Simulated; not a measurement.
# Ag2Si2Zn2, PBEsol: a self-consistent calculation at fixed positions

Program: an electronic-structure code (development build), plane waves with its own PAW datasets. The cell is a known structure type with other elements put in, then strained and with its atoms displaced. It was generated, and needn't be a real material.

## Input

Lengths are in Å, energies in eV and positions fractional. Keys for the starting density, mixing and convergence are left out.

```yaml
crystal:
  lattice:
    - [2.003201, 3.380661, 0.039499]
    - [-1.986566, 3.371057, -0.052986]
    - [0.204134, -0.017187, 8.518139]
  atoms:
    - { symbol: Ag, position: [0.961082, 0.979168, 0.002975] }
    - { symbol: Ag, position: [0.002894, 0.054155, 0.497439] }
    - { symbol: Si, position: [0.377577, 0.290325, 0.246969] }
    - { symbol: Si, position: [0.581, 0.720919, 0.769417] }
    - { symbol: Zn, position: [0.190093, 0.366347, 0.779237] }
    - { symbol: Zn, position: [0.70577, 0.626343, 0.276435] }
kpoints:
  mp_grid: { grid: [5, 5, 2], shift: [0.5, 0.5, 0.5] }
magnetization:
  spin_polarized: false
scf:
  occupations: { method: gaussian, width: 0.0858 }
  lower_state_search: "off"
hamiltonian:
  pseudopotentials: { kind: paw }
  xc: pbesol
basis:
  ecutwfc: 420
```

## Result

- Free energy: -22846.0678 eV per cell, -3807.6780 eV per atom (its zero depends on the PAW datasets)
- Energy extrapolated to zero smearing: -22846.0617 eV per cell
- Valence electrons: 70
- k-points at the start of the run: 25
- Spin: not polarised

Electrons near each atom are the smooth valence density's integral over a sphere (radii in Å: Ag 1.40, Si 1.40, Zn 1.40). The spheres may overlap, only waves up to 11 Å⁻¹ are summed, and the values aren't ionic charges.

| Atom | Electrons |
|---|---|
| Ag 1 | 17.92 |
| Ag 2 | 17.87 |
| Si 3 | 3.32 |
| Si 4 | 3.45 |
| Zn 5 | 11.68 |
| Zn 6 | 11.61 |

Long-wave Fourier components of the smooth valence density, as its integral over the cell times exp(-iG·r), in electrons:

| h k l | d, Å | Re | Im |
|---|---|---|---|
| 0 0 1 | 8.511 | 0.68 | -0.68 |
| 0 0 2 | 4.255 | 7.87 | 7.12 |
| 1 0 0 | 3.440 | 25.7 | 3.08 |
| 0 1 0 | 3.425 | 13.7 | -3.07 |
| 1 1 0 | 3.376 | 11.5 | -4.57 |
| 1 0 1 | 3.233 | 15.3 | 5.55 |
| 0 1 -1 | 3.225 | -9.52 | 4.14 |
| 1 0 -1 | 3.148 | -14.3 | -4.21 |
| 1 1 -1 | 3.143 | 7.28 | 15.0 |
| 1 1 1 | 3.134 | -9.10 | 7.01 |
| 0 1 1 | 3.132 | 10.6 | 3.96 |
| 0 0 3 | 2.837 | -0.76 | -0.98 |
| 1 0 2 | 2.727 | 23.7 | 2.61 |
| 0 1 -2 | 2.726 | 32.8 | 1.59 |

This state isn't known to be the ground state.
